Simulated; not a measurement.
# CsAgN3O6, PBE: a self-consistent calculation at fixed positions

Program: an electronic-structure code (development build), plane waves with its own PAW datasets. The cell is a known structure type with other elements put in, at an estimated volume. It was generated, and needn't be a real material.

## Input

Lengths are in Å, energies in eV and positions fractional. Keys for the starting density, mixing and convergence are left out.

```yaml
crystal:
  lattice:
    - [5.400124, 0.0, 0.0]
    - [0.0, 5.400124, 0.0]
    - [0.0, 0.0, 5.400124]
  atoms:
    - { symbol: Cs, position: [0.0, 0.0, 0.0] }
    - { symbol: Ag, position: [0.5, 0.5, 0.5] }
    - { symbol: "N", position: [0.0, 0.5, 0.5] }
    - { symbol: "N", position: [0.5, 0.0, 0.5] }
    - { symbol: "N", position: [0.5, 0.5, 0.0] }
    - { symbol: O, position: [0.0, 0.24, 0.5] }
    - { symbol: O, position: [0.0, 0.76, 0.5] }
    - { symbol: O, position: [0.5, 0.0, 0.24] }
    - { symbol: O, position: [0.5, 0.0, 0.76] }
    - { symbol: O, position: [0.24, 0.5, 0.0] }
    - { symbol: O, position: [0.76, 0.5, 0.0] }
kpoints:
  mp_grid: { grid: [4, 4, 4], shift: [0.0, 0.0, 0.0] }
magnetization:
  spin_polarized: false
scf:
  occupations: { method: gaussian, width: 0.0688 }
  lower_state_search: "off"
hamiltonian:
  pseudopotentials: { kind: paw }
  xc: pbe
basis:
  ecutwfc: 420
```

## Result

- Free energy: -17794.0535 eV per cell, -1617.6412 eV per atom (its zero depends on the PAW datasets)
- Energy extrapolated to zero smearing: -17794.0338 eV per cell
- Valence electrons: 79
- k-points at the start of the run: 11
- Spin: not polarised

Electrons near each atom are the smooth valence density's integral over a sphere (radii in Å: Cs 1.40, Ag 1.40, N 1.02, O 0.95). The spheres may overlap, only waves up to 11 Å⁻¹ are summed, and the values aren't ionic charges.

| Atom | Electrons |
|---|---|
| Cs 1 | 6.73 |
| Ag 2 | 17.73 |
| N 3 | 5.07 |
| N 4 | 5.07 |
| N 5 | 5.07 |
| O 6 | 5.55 |
| O 7 | 5.55 |
| O 8 | 5.55 |
| O 9 | 5.55 |
| O 10 | 5.55 |
| O 11 | 5.55 |

Long-wave Fourier components of the smooth valence density, as its integral over the cell times exp(-iG·r), in electrons:

| h k l | d, Å | Re | Im |
|---|---|---|---|
| 0 0 1 | 5.400 | -13.8 | 0.00 |
| 0 1 0 | 5.400 | -13.8 | 0.00 |
| 1 0 0 | 5.400 | -13.8 | 0.00 |
| 0 1 1 | 3.818 | 5.55 | 0.00 |
| 0 1 -1 | 3.818 | 5.55 | 0.00 |
| 1 0 1 | 3.818 | 5.55 | 0.00 |
| 1 0 -1 | 3.818 | 5.55 | 0.00 |
| 1 1 0 | 3.818 | 5.55 | 0.00 |
| 1 -1 0 | 3.818 | 5.55 | 0.00 |
| 1 1 1 | 3.118 | -1.85 | 0.00 |
| 1 1 -1 | 3.118 | -1.85 | 0.00 |
| 1 -1 1 | 3.118 | -1.85 | 0.00 |
| 1 -1 -1 | 3.118 | -1.85 | 0.00 |
| 0 0 2 | 2.700 | 30.2 | 0.00 |

This state isn't known to be the ground state.
